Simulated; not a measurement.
# F6K2Ir, a composed functional: a self-consistent calculation at fixed positions

Program: an electronic-structure code (development build), plane waves with its own PAW datasets. The cell is disordered. It was generated, and needn't be a real material.

## Input

Lengths are in Å, energies in eV and positions fractional. Keys for the starting density, mixing and convergence are left out.

```yaml
crystal:
  lattice:
    - [5.864661, -0.557449, -1.389437]
    - [-0.246212, 5.085959, -0.773911]
    - [-0.027877, -0.350357, 4.618638]
  atoms:
    - { symbol: F, position: [0.683125, 0.466949, 0.562682] }
    - { symbol: F, position: [0.867146, 0.751355, 0.757118] }
    - { symbol: F, position: [0.663795, 0.375884, 0.183133] }
    - { symbol: F, position: [0.017482, 0.858384, 0.126636] }
    - { symbol: F, position: [0.906457, 0.076813, 0.948608] }
    - { symbol: F, position: [0.890897, 0.623338, 0.288725] }
    - { symbol: K, position: [0.236988, 0.459009, 0.086581] }
    - { symbol: K, position: [0.478163, 0.933152, 0.757151] }
    - { symbol: Ir, position: [0.908361, 0.168353, 0.443933] }
kpoints:
  mp_grid: { grid: [3, 4, 4], shift: [0.0, 0.0, 0.0] }
magnetization:
  spin_polarized: false
scf:
  occupations: { method: tetrahedron }
  lower_state_search: "off"
hamiltonian:
  pseudopotentials: { kind: paw }
  xc: { exchange: rpw86, correlation: lyp }
basis:
  ecutwfc: 420
```

## Result

- Free energy: -19990.0048 eV per cell, -2221.1116 eV per atom (its zero depends on the PAW datasets)
- Valence electrons: 77
- k-points at the start of the run: 26
- Spin: not polarised

Electrons near each atom are the smooth valence density's integral over a sphere (radii in Å: F 0.96, K 1.40, Ir 1.40). The spheres may overlap, only waves up to 11 Å⁻¹ are summed, and the values aren't ionic charges.

| Atom | Electrons |
|---|---|
| F 1 | 6.67 |
| F 2 | 6.67 |
| F 3 | 6.74 |
| F 4 | 6.74 |
| F 5 | 6.74 |
| F 6 | 6.63 |
| K 7 | 7.90 |
| K 8 | 7.85 |
| Ir 9 | 15.52 |

Long-wave Fourier components of the smooth valence density, as the integral over the cell of the density times exp(-iG·r), in electrons:

| h k l | d, Å | Re | Im |
|---|---|---|---|
| 1 0 0 | 5.816 | 20.9 | 23.1 |
| 0 1 0 | 4.953 | 0.58 | -3.97 |
| 0 0 1 | 4.360 | -0.44 | -6.88 |
| 1 -1 0 | 4.114 | 4.25 | -1.40 |
| 1 0 -1 | 4.024 | -0.84 | -1.26 |
| 0 1 -1 | 3.788 | 9.74 | -3.54 |
| 1 1 0 | 3.501 | 11.9 | 0.27 |
| 1 1 -1 | 3.332 | -5.93 | 26.5 |
| 1 0 1 | 3.122 | 0.34 | -19.9 |
| 1 -1 1 | 3.037 | -0.34 | -0.15 |
| 1 -1 -1 | 2.950 | 8.74 | 0.18 |
| 0 1 1 | 2.923 | -3.94 | 15.8 |
| 2 0 0 | 2.908 | 5.48 | 14.3 |
| 2 0 -1 | 2.773 | 4.00 | -5.98 |

This state isn't known to be the ground state.
